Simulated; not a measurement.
# KScS2, a composed functional: a self-consistent calculation at fixed positions

Program: an electronic-structure code (development build), plane waves with its own PAW datasets. The cell is strained, with displaced atoms. It was generated, and needn't be a real material.

## Input

Lengths are in Å, energies in eV and positions fractional. Keys for the starting density, mixing and convergence are left out.

```yaml
crystal:
  lattice:
    - [3.79648, 0.00379, 0.00743]
    - [-1.894957, 3.271364, 0.02355]
    - [0.011928, -2.122356, 7.19251]
  atoms:
    - { symbol: K, position: [0.024389, 0.030171, 0.000409] }
    - { symbol: Sc, position: [0.509866, 0.014749, 0.507966] }
    - { symbol: S, position: [0.280146, 0.473099, 0.723121] }
    - { symbol: S, position: [0.76124, 0.477308, 0.303268] }
kpoints:
  mp_grid: { grid: [6, 6, 3], shift: [0.5, 0.0, 0.5] }
magnetization:
  spin_polarized: false
scf:
  occupations: { method: fermi_dirac }
  lower_state_search: "off"
hamiltonian:
  pseudopotentials: { kind: paw }
  xc: { exchange: { slater: 0.34, pbe: 0.66 }, correlation: pbe }
basis:
  ecutwfc: 420
```

## Result

- Free energy: -5406.4850 eV per cell, -1351.6213 eV per atom (its zero depends on the PAW datasets)
- Energy extrapolated to zero smearing: -5406.4850 eV per cell
- Valence electrons: 32
- k-points at the start of the run: 54
- Spin: not polarised

Electrons near each atom are the smooth valence density's integral over a sphere (radii in Å: K 1.40, Sc 1.40, S 1.32). The spheres may overlap, only waves up to 11 Å⁻¹ are summed, and the values aren't ionic charges.

| Atom | Electrons |
|---|---|
| K 1 | 7.92 |
| Sc 2 | 9.49 |
| S 3 | 5.35 |
| S 4 | 5.36 |

Long-wave Fourier components of the smooth valence density, as its integral over the cell times exp(-iG·r), in electrons:

| h k l | d, Å | Re | Im |
|---|---|---|---|
| 0 0 1 | 7.210 | -4.42 | 0.69 |
| 0 0 2 | 3.605 | 6.89 | 0.27 |
| 1 0 0 | 3.255 | -1.65 | -0.37 |
| 1 -1 0 | 3.247 | -0.79 | -0.15 |
| 0 1 -1 | 3.228 | 0.11 | -0.36 |
| 0 1 0 | 3.147 | 5.94 | -2.53 |
| 1 -1 1 | 3.136 | 6.48 | 2.13 |
| 1 0 -1 | 3.135 | 6.23 | -0.61 |
| 1 0 1 | 2.823 | 15.2 | -2.41 |
| 1 -1 -1 | 2.811 | 15.0 | -0.24 |
| 0 1 -2 | 2.780 | 14.3 | 0.48 |
| 0 1 1 | 2.631 | -0.10 | 0.05 |
| 1 -1 2 | 2.608 | 0.37 | -0.26 |
| 1 0 -2 | 2.603 | 0.95 | -0.77 |

This state isn't known to be the ground state.
